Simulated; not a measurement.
# Au2Rb2Se2, PBE: a self-consistent calculation at fixed positions

Program: an electronic-structure code (development build), plane waves with its own PAW datasets. The cell is strained, with displaced atoms. It was generated, and needn't be a real material.

## Input

Lengths are in Å, energies in eV and positions fractional. Keys for the starting density, mixing and convergence are left out.

```yaml
crystal:
  lattice:
    - [3.429889, 4.269412, -0.044199]
    - [3.407345, -4.251062, -0.081291]
    - [0.124787, -0.030022, -6.959941]
  atoms:
    - { symbol: Au, position: [0.999118, 0.9894, 0.008199] }
    - { symbol: Au, position: [0.019179, 0.999641, 0.496204] }
    - { symbol: Rb, position: [0.358412, 0.619472, 0.733937] }
    - { symbol: Rb, position: [0.633919, 0.38458, 0.255819] }
    - { symbol: Se, position: [0.790588, 0.198001, 0.744894] }
    - { symbol: Se, position: [0.223323, 0.797561, 0.256928] }
kpoints:
  mp_grid: { grid: [4, 4, 3], shift: [0.0, 0.5, 0.5] }
magnetization:
  spin_polarized: false
scf:
  occupations: { method: fermi_dirac }
  lower_state_search: "off"
hamiltonian:
  pseudopotentials: { kind: paw }
  xc: pbe
basis:
  ecutwfc: 420
```

## Result

- Free energy: -43775.9509 eV per cell, -7295.9918 eV per atom (its zero depends on the PAW datasets)
- Energy extrapolated to zero smearing: -43775.9509 eV per cell
- Valence electrons: 88
- k-points at the start of the run: 24
- Spin: not polarised

Electrons near each atom are the smooth valence density's integral over a sphere (radii in Å: Au 1.40, Rb 1.40, Se 1.40). The spheres may overlap, only waves up to 11 Å⁻¹ are summed, and the values aren't ionic charges.

| Atom | Electrons |
|---|---|
| Au 1 | 17.82 |
| Au 2 | 17.86 |
| Rb 3 | 7.45 |
| Rb 4 | 7.45 |
| Se 5 | 15.04 |
| Se 6 | 15.14 |

Long-wave Fourier components of the smooth valence density, as the integral over the cell of the density times exp(-iG·r), in electrons:

| h k l | d, Å | Re | Im |
|---|---|---|---|
| 0 0 1 | 6.956 | -2.17 | -1.31 |
| 1 0 0 | 5.345 | 29.5 | -2.32 |
| 0 1 0 | 5.316 | 31.1 | 1.35 |
| 0 1 1 | 4.295 | 17.3 | -0.10 |
| 1 0 1 | 4.286 | -16.3 | 2.57 |
| 1 -1 0 | 4.260 | 6.33 | -1.42 |
| 1 0 -1 | 4.192 | 17.0 | 2.07 |
| 0 1 -1 | 4.157 | -16.7 | 1.18 |
| 1 -1 -1 | 3.647 | 23.4 | 1.24 |
| 1 -1 1 | 3.619 | -21.4 | -0.18 |
| 0 0 2 | 3.478 | -7.40 | -1.09 |
| 1 1 0 | 3.417 | 58.4 | -1.18 |
| 1 1 1 | 3.112 | -4.71 | 1.40 |
| 1 1 -1 | 3.024 | 1.88 | 3.07 |

This state isn't known to be the ground state.
